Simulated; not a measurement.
# Sn2H8Pd2CaS2, PBE: a self-consistent calculation at fixed positions

Program: an electronic-structure code (development build), plane waves with its own PAW datasets. The cell is a stack of two films. It was generated, and needn't be a real material.

## Input

Lengths are in Å, energies in eV and positions fractional. Keys for the starting density, mixing and convergence are left out.

```yaml
crystal:
  lattice:
    - [7.490909, -0.021718, 0.03663]
    - [1.10075, 3.977557, 0.037031]
    - [0.037105, 0.061125, 7.790591]
  atoms:
    - { symbol: Sn, position: [0.362424, 0.429501, 0.448474] }
    - { symbol: Sn, position: [0.886244, 0.768518, 0.145746] }
    - { symbol: H, position: [0.435405, 0.588769, 0.263851] }
    - { symbol: H, position: [0.34356, 0.098591, 0.034517] }
    - { symbol: H, position: [0.817426, 0.60375, 0.337417] }
    - { symbol: H, position: [0.926992, 0.027888, 0.57282] }
    - { symbol: H, position: [0.192682, 0.270146, 0.385561] }
    - { symbol: H, position: [0.531045, 0.113413, 0.51449] }
    - { symbol: H, position: [0.050067, 0.868501, 0.209469] }
    - { symbol: H, position: [0.705484, 0.106613, 0.075022] }
    - { symbol: Pd, position: [0.063939, 0.878162, 0.713297] }
    - { symbol: Pd, position: [0.295675, 0.28964, 0.716571] }
    - { symbol: Ca, position: [0.700427, 0.543634, 0.711903] }
    - { symbol: S, position: [0.567891, 0.091659, 0.931965] }
    - { symbol: S, position: [0.02389, 0.397688, 0.852518] }
kpoints:
  mp_grid: { grid: [3, 5, 3], shift: [0.0, 0.5, 0.5] }
magnetization:
  spin_polarized: false
scf:
  occupations: { method: fermi_dirac, width: 0.0141 }
  lower_state_search: "off"
hamiltonian:
  pseudopotentials: { kind: paw }
  xc: pbe
basis:
  ecutwfc: 420
```

## Result

- Free energy: -29736.0720 eV per cell, -1982.4048 eV per atom (its zero depends on the PAW datasets)
- Energy extrapolated to zero smearing: -29736.0684 eV per cell
- Valence electrons: 94
- k-points at the start of the run: 23
- Spin: not polarised

Electrons near each atom are the smooth valence density's integral over a sphere (radii in Å: Sn 1.40, H 0.66, Pd 1.40, Ca 1.40, S 1.32). The spheres may overlap, only waves up to 11 Å⁻¹ are summed, and the values aren't ionic charges.

| Atom | Electrons |
|---|---|
| Sn 1 | 12.87 |
| Sn 2 | 12.61 |
| H 3 | 0.65 |
| H 4 | 0.47 |
| H 5 | 0.64 |
| H 6 | 0.72 |
| H 7 | 0.68 |
| H 8 | 0.70 |
| H 9 | 0.79 |
| H 10 | 0.72 |
| Pd 11 | 17.59 |
| Pd 12 | 17.70 |
| Ca 13 | 8.46 |
| S 14 | 5.37 |
| S 15 | 5.63 |

Long-wave Fourier components of the smooth valence density, as its integral over the cell times exp(-iG·r), in electrons:

| h k l | d, Å | Re | Im |
|---|---|---|---|
| 0 0 1 | 7.790 | -6.85 | 30.3 |
| 1 0 0 | 7.225 | 9.60 | -14.1 |
| 1 0 1 | 5.311 | 24.3 | 21.2 |
| 1 0 -1 | 5.284 | -6.94 | 11.9 |
| 0 1 0 | 3.980 | -6.03 | -1.47 |
| 1 1 0 | 3.955 | -7.03 | 25.4 |
| 0 0 2 | 3.895 | -23.6 | -12.5 |
| 2 0 0 | 3.613 | -1.45 | 9.82 |
| 0 1 1 | 3.567 | 20.8 | 8.62 |
| 1 1 1 | 3.553 | -4.86 | -1.89 |
| 0 1 -1 | 3.522 | -1.16 | 5.43 |
| 1 1 -1 | 3.501 | -12.7 | -4.66 |
| 1 0 2 | 3.436 | -10.3 | -7.58 |
| 1 0 -2 | 3.421 | -20.8 | 16.8 |

This state isn't known to be the ground state.
